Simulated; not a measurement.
# CuCs2F6Bi, r2SCAN: a self-consistent calculation at fixed positions

Program: an electronic-structure code (development build), plane waves with its own PAW datasets. The cell is a known structure type with other elements put in, then strained and with its atoms displaced. It was generated, and needn't be a real material.

## Input

Lengths are in Å, energies in eV and positions fractional. Keys for the starting density, mixing and convergence are left out.

```yaml
crystal:
  lattice:
    - [0.019533, 4.919666, 4.861027]
    - [4.539196, 0.029583, 4.850977]
    - [4.445385, 4.815806, 0.123393]
  atoms:
    - { symbol: Cu, position: [0.515664, 0.484769, 0.494715] }
    - { symbol: Cs, position: [0.2525, 0.234221, 0.259888] }
    - { symbol: Cs, position: [0.726103, 0.784448, 0.756867] }
    - { symbol: F, position: [0.821863, 0.245923, 0.191345] }
    - { symbol: F, position: [0.234818, 0.754888, 0.23153] }
    - { symbol: F, position: [0.2063, 0.777486, 0.756609] }
    - { symbol: F, position: [0.820298, 0.204278, 0.737401] }
    - { symbol: F, position: [0.261515, 0.214566, 0.802555] }
    - { symbol: F, position: [0.753728, 0.725567, 0.291641] }
    - { symbol: Bi, position: [0.03287, 0.948306, 0.009703] }
kpoints:
  mp_grid: { grid: [4, 4, 4], shift: [0.0, 0.5, 0.5] }
magnetization:
  spin_polarized: false
scf:
  occupations: { method: fermi_dirac }
  lower_state_search: "off"
hamiltonian:
  pseudopotentials: { kind: paw }
  xc: r2scan
basis:
  ecutwfc: 500
```

## Result

- Free energy: -35277.7363 eV per cell, -3527.7736 eV per atom (its zero depends on the PAW datasets)
- Energy extrapolated to zero smearing: -35277.7363 eV per cell
- Valence electrons: 94
- k-points at the start of the run: 32
- Spin: not polarised

Electrons near each atom are the smooth valence density's integral over a sphere (radii in Å: Cu 1.40, Cs 1.40, F 0.96, Bi 1.40). The spheres may overlap, only waves up to 11 Å⁻¹ are summed, and the values aren't ionic charges.

| Atom | Electrons |
|---|---|
| Cu 1 | 17.84 |
| Cs 2 | 6.67 |
| Cs 3 | 6.69 |
| F 4 | 6.71 |
| F 5 | 6.75 |
| F 6 | 6.80 |
| F 7 | 6.69 |
| F 8 | 6.68 |
| F 9 | 6.68 |
| Bi 10 | 12.90 |

Long-wave Fourier components of the smooth valence density, as its integral over the cell times exp(-iG·r), in electrons:

| h k l | d, Å | Re | Im |
|---|---|---|---|
| 1 1 1 | 5.491 | -5.80 | 0.31 |
| 1 0 0 | 5.459 | 1.14 | -1.61 |
| 0 1 0 | 5.455 | -0.32 | 2.05 |
| 0 0 1 | 5.306 | -2.42 | -0.95 |
| 1 0 1 | 4.851 | 28.9 | -6.65 |
| 1 1 0 | 4.792 | 29.0 | -3.29 |
| 0 1 1 | 4.481 | 29.4 | 6.36 |
| 2 1 1 | 3.458 | 20.1 | 0.62 |
| 0 1 -1 | 3.362 | 19.9 | -4.36 |
| 1 -1 0 | 3.319 | 20.1 | -5.79 |
| 1 2 1 | 3.314 | 18.2 | 6.96 |
| 1 1 2 | 3.265 | 18.3 | -8.43 |
| 1 0 -1 | 3.233 | 20.3 | -5.73 |
| 2 0 1 | 2.929 | -7.45 | 0.65 |

This state isn't known to be the ground state.
